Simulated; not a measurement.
# O10Mo2V2, r2SCAN: a self-consistent calculation at fixed positions

Program: an electronic-structure code (development build), plane waves with its own PAW datasets. The cell is disordered. It was generated, and needn't be a real material.

## Input

Lengths are in Å, energies in eV and positions fractional. Keys for the starting density, mixing and convergence are left out.

```yaml
crystal:
  lattice:
    - [5.809598, 0.007227, -0.569032]
    - [0.606977, 5.938649, 0.382639]
    - [1.061541, 0.180488, 5.771435]
  atoms:
    - { symbol: O, position: [0.25524, 0.00693, 0.260878] }
    - { symbol: O, position: [0.541726, 0.903548, 0.085223] }
    - { symbol: O, position: [0.175666, 0.662954, 0.570456] }
    - { symbol: O, position: [0.417857, 0.636097, 0.885496] }
    - { symbol: O, position: [0.90916, 0.556671, 0.438208] }
    - { symbol: O, position: [0.115881, 0.285011, 0.386762] }
    - { symbol: O, position: [0.248511, 0.923238, 0.943239] }
    - { symbol: O, position: [0.02816, 0.17341, 0.010821] }
    - { symbol: O, position: [0.478123, 0.911355, 0.680106] }
    - { symbol: O, position: [0.157945, 0.035021, 0.632327] }
    - { symbol: Mo, position: [0.509191, 0.486411, 0.305513] }
    - { symbol: Mo, position: [0.968783, 0.608281, 0.986179] }
    - { symbol: V, position: [0.645558, 0.257948, 0.813576] }
    - { symbol: V, position: [0.818329, 0.99014, 0.378911] }
kpoints:
  mp_grid: { grid: [3, 3, 3], shift: [0.5, 0.5, 0.5] }
magnetization:
  spin_polarized: false
scf:
  occupations: { method: fermi_dirac, width: 0.0101 }
  lower_state_search: "off"
hamiltonian:
  pseudopotentials: { kind: paw }
  xc: r2scan
basis:
  ecutwfc: 500
```

## Result

- Free energy: -21406.4787 eV per cell, -1529.0342 eV per atom (its zero depends on the PAW datasets)
- Energy extrapolated to zero smearing: -21406.4760 eV per cell
- Valence electrons: 114
- k-points at the start of the run: 14
- Spin: not polarised

Electrons near each atom are the smooth valence density's integral over a sphere (radii in Å: O 0.95, Mo 1.40, V 1.40). The spheres may overlap, only waves up to 11 Å⁻¹ are summed, and the values aren't ionic charges.

| Atom | Electrons |
|---|---|
| O 1 | 5.24 |
| O 2 | 5.33 |
| O 3 | 5.28 |
| O 4 | 5.32 |
| O 5 | 5.32 |
| O 6 | 5.26 |
| O 7 | 5.25 |
| O 8 | 5.33 |
| O 9 | 5.28 |
| O 10 | 5.22 |
| Mo 11 | 11.83 |
| Mo 12 | 11.81 |
| V 13 | 11.30 |
| V 14 | 11.27 |

Long-wave Fourier components of the smooth valence density, as its integral over the cell times exp(-iG·r), in electrons:

| h k l | d, Å | Re | Im |
|---|---|---|---|
| 0 1 0 | 5.922 | 4.66 | 3.47 |
| 0 0 1 | 5.818 | 2.61 | -4.67 |
| 1 0 0 | 5.794 | 1.57 | -2.41 |
| 0 1 1 | 4.386 | -2.25 | 5.37 |
| 1 1 0 | 4.335 | 7.97 | -5.92 |
| 1 0 1 | 4.267 | -0.39 | -4.83 |
| 1 -1 0 | 3.972 | -7.58 | -3.76 |
| 1 0 -1 | 3.961 | -6.47 | 4.17 |
| 0 1 -1 | 3.949 | -1.43 | 0.76 |
| 1 1 1 | 3.720 | -2.22 | -2.14 |
| 1 -1 -1 | 3.310 | -17.1 | 14.0 |
| 1 1 -1 | 3.275 | -1.10 | -12.3 |
| 1 -1 1 | 3.251 | -2.40 | -24.8 |
| 0 2 0 | 2.961 | 17.1 | -7.69 |

This state isn't known to be the ground state.
